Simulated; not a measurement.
# Er2B4Se4, a composed functional: a self-consistent calculation at fixed positions

Program: an electronic-structure code (development build), plane waves with its own PAW datasets. The cell is a known structure type with other elements put in, at an estimated volume. It was generated, and needn't be a real material.

## Input

Lengths are in Å, energies in eV and positions fractional. Keys for the starting density, mixing and convergence are left out.

```yaml
crystal:
  lattice:
    - [0.0, 6.656066, 0.0]
    - [6.656066, 0.0, 0.0]
    - [3.328033, 3.328033, -4.913443]
  atoms:
    - { symbol: Er, position: [0.021, 0.021, 0.958] }
    - { symbol: Er, position: [0.771, 0.271, 0.458] }
    - { symbol: B, position: [0.61, 0.41, 0.18] }
    - { symbol: B, position: [0.16, 0.46, 0.68] }
    - { symbol: B, position: [0.21, 0.41, 0.18] }
    - { symbol: B, position: [0.16, 0.86, 0.68] }
    - { symbol: Se, position: [0.95, 0.67, 0.66] }
    - { symbol: Se, position: [0.42, 0.64, 0.16] }
    - { symbol: Se, position: [0.39, 0.67, 0.66] }
    - { symbol: Se, position: [0.42, 0.2, 0.16] }
kpoints:
  mp_grid: { grid: [3, 3, 4], shift: [0.5, 0.5, 0.0] }
magnetization:
  spin_polarized: false
scf:
  occupations: { method: fermi_dirac, width: 0.102 }
  lower_state_search: standard
hamiltonian:
  pseudopotentials: { kind: paw }
  xc: { exchange: r2scan, correlation: pbesol }
basis:
  ecutwfc: 500
```

## Result

- Free energy: -46776.4637 eV per cell, -4677.6464 eV per atom (its zero depends on the PAW datasets)
- Energy extrapolated to zero smearing: -46776.0590 eV per cell
- Valence electrons: 120
- k-points at the start of the run: 14
- Spin: not polarised

Electrons near each atom are the smooth valence density's integral over a sphere (radii in Å: Er 1.40, B 1.15, Se 1.40). The spheres may overlap, only waves up to 11 Å⁻¹ are summed, and the values aren't ionic charges.

| Atom | Electrons |
|---|---|
| Er 1 | 20.03 |
| Er 2 | 20.03 |
| B 3 | 2.87 |
| B 4 | 2.87 |
| B 5 | 2.87 |
| B 6 | 2.87 |
| Se 7 | 15.35 |
| Se 8 | 15.35 |
| Se 9 | 15.35 |
| Se 10 | 15.35 |

Long-wave Fourier components of the smooth valence density, as its integral over the cell times exp(-iG·r), in electrons:

| h k l | d, Å | Re | Im |
|---|---|---|---|
| 0 1 0 | 5.511 | -6.88 | -0.54 |
| 0 1 1 | 5.511 | -6.88 | 0.54 |
| 1 0 0 | 5.511 | 0.54 | -6.88 |
| 1 0 1 | 5.511 | 0.54 | 6.88 |
| 1 1 0 | 3.399 | 35.7 | 0.56 |
| 1 1 2 | 3.399 | 35.7 | -0.56 |
| 1 -1 1 | 3.399 | 35.7 | -0.56 |
| 1 -1 -1 | 3.399 | 35.7 | 0.56 |
| 0 2 1 | 3.328 | 33.4 | 0.00 |
| 2 0 1 | 3.328 | 33.4 | 0.00 |
| 0 1 2 | 2.939 | 41.3 | 0.28 |
| 0 1 -1 | 2.939 | 41.3 | -0.29 |
| 1 0 2 | 2.939 | -0.28 | 41.3 |
| 1 0 -1 | 2.939 | -0.29 | -41.3 |

This state isn't known to be the ground state.
